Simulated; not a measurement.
# Bi4NiS7, PBE: a self-consistent calculation at fixed positions

Program: an electronic-structure code (development build), plane waves with its own PAW datasets. The cell is a crystal's, with a point defect. It was generated, and needn't be a real material.

## Input

Lengths are in Å, energies in eV and positions fractional. Keys for the starting density, mixing and convergence are left out.

```yaml
crystal:
  lattice:
    - [0.000787, 4.068961, -0.002232]
    - [6.545368, -2.033215, -0.000456]
    - [3.014514, 0.007024, -11.749644]
  atoms:
    - { symbol: Bi, position: [0.107076, 0.230965, 0.079855] }
    - { symbol: Bi, position: [0.87729, 0.766216, 0.929553] }
    - { symbol: Bi, position: [0.315019, 0.638238, 0.347393] }
    - { symbol: Bi, position: [0.668948, 0.35673, 0.66743] }
    - { symbol: Ni, position: [0.00289, 0.993287, 0.494369] }
    - { symbol: S, position: [0.997468, 0.954473, 0.301835] }
    - { symbol: S, position: [0.059651, 0.067549, 0.693529] }
    - { symbol: S, position: [0.260908, 0.512214, 0.86534] }
    - { symbol: S, position: [0.755274, 0.489364, 0.147475] }
    - { symbol: S, position: [0.363828, 0.723874, 0.544933] }
    - { symbol: S, position: [0.665308, 0.29171, 0.449209] }
    - { symbol: S, position: [0.495927, 0.992866, 0.004205] }
kpoints:
  mp_grid: { grid: [5, 3, 2], shift: [0.0, 0.0, 0.0] }
magnetization:
  spin_polarized: false
scf:
  occupations: { method: fermi_dirac }
  lower_state_search: "off"
hamiltonian:
  pseudopotentials: { kind: paw }
  xc: pbe
basis:
  ecutwfc: 420
```

## Result

- Free energy: -61743.1059 eV per cell, -5145.2588 eV per atom (its zero depends on the PAW datasets)
- Energy extrapolated to zero smearing: -61743.0149 eV per cell
- Valence electrons: 120
- k-points at the start of the run: 16
- Spin: not polarised

Electrons near each atom are the smooth valence density's integral over a sphere (radii in Å: Bi 1.40, Ni 1.38, S 1.32). The spheres may overlap, only waves up to 11 Å⁻¹ are summed, and the values aren't ionic charges.

| Atom | Electrons |
|---|---|
| Bi 1 | 12.60 |
| Bi 2 | 12.60 |
| Bi 3 | 12.59 |
| Bi 4 | 12.57 |
| Ni 5 | 17.10 |
| S 6 | 5.21 |
| S 7 | 5.20 |
| S 8 | 5.19 |
| S 9 | 5.17 |
| S 10 | 5.17 |
| S 11 | 5.10 |
| S 12 | 5.26 |

Long-wave Fourier components of the smooth valence density, as its integral over the cell times exp(-iG·r), in electrons:

| h k l | d, Å | Re | Im |
|---|---|---|---|
| 0 0 1 | 11.749 | -9.27 | -1.37 |
| 0 1 0 | 6.340 | 5.81 | 0.21 |
| 0 1 1 | 6.269 | -3.28 | -1.45 |
| 0 0 2 | 5.875 | 23.8 | 1.29 |
| 0 1 -1 | 5.077 | -12.7 | 0.28 |
| 0 1 2 | 4.969 | -10.0 | 3.56 |
| 0 0 3 | 3.916 | 6.25 | -4.02 |
| 1 0 0 | 3.874 | 19.9 | -1.00 |
| 1 -1 0 | 3.874 | 19.5 | -1.09 |
| 0 1 -2 | 3.857 | 47.2 | 4.07 |
| 0 1 3 | 3.779 | -33.6 | -0.49 |
| 1 0 1 | 3.767 | -11.2 | -0.88 |
| 1 -1 -1 | 3.764 | -11.9 | 0.77 |
| 1 -1 1 | 3.600 | 12.2 | 1.20 |

This state isn't known to be the ground state.
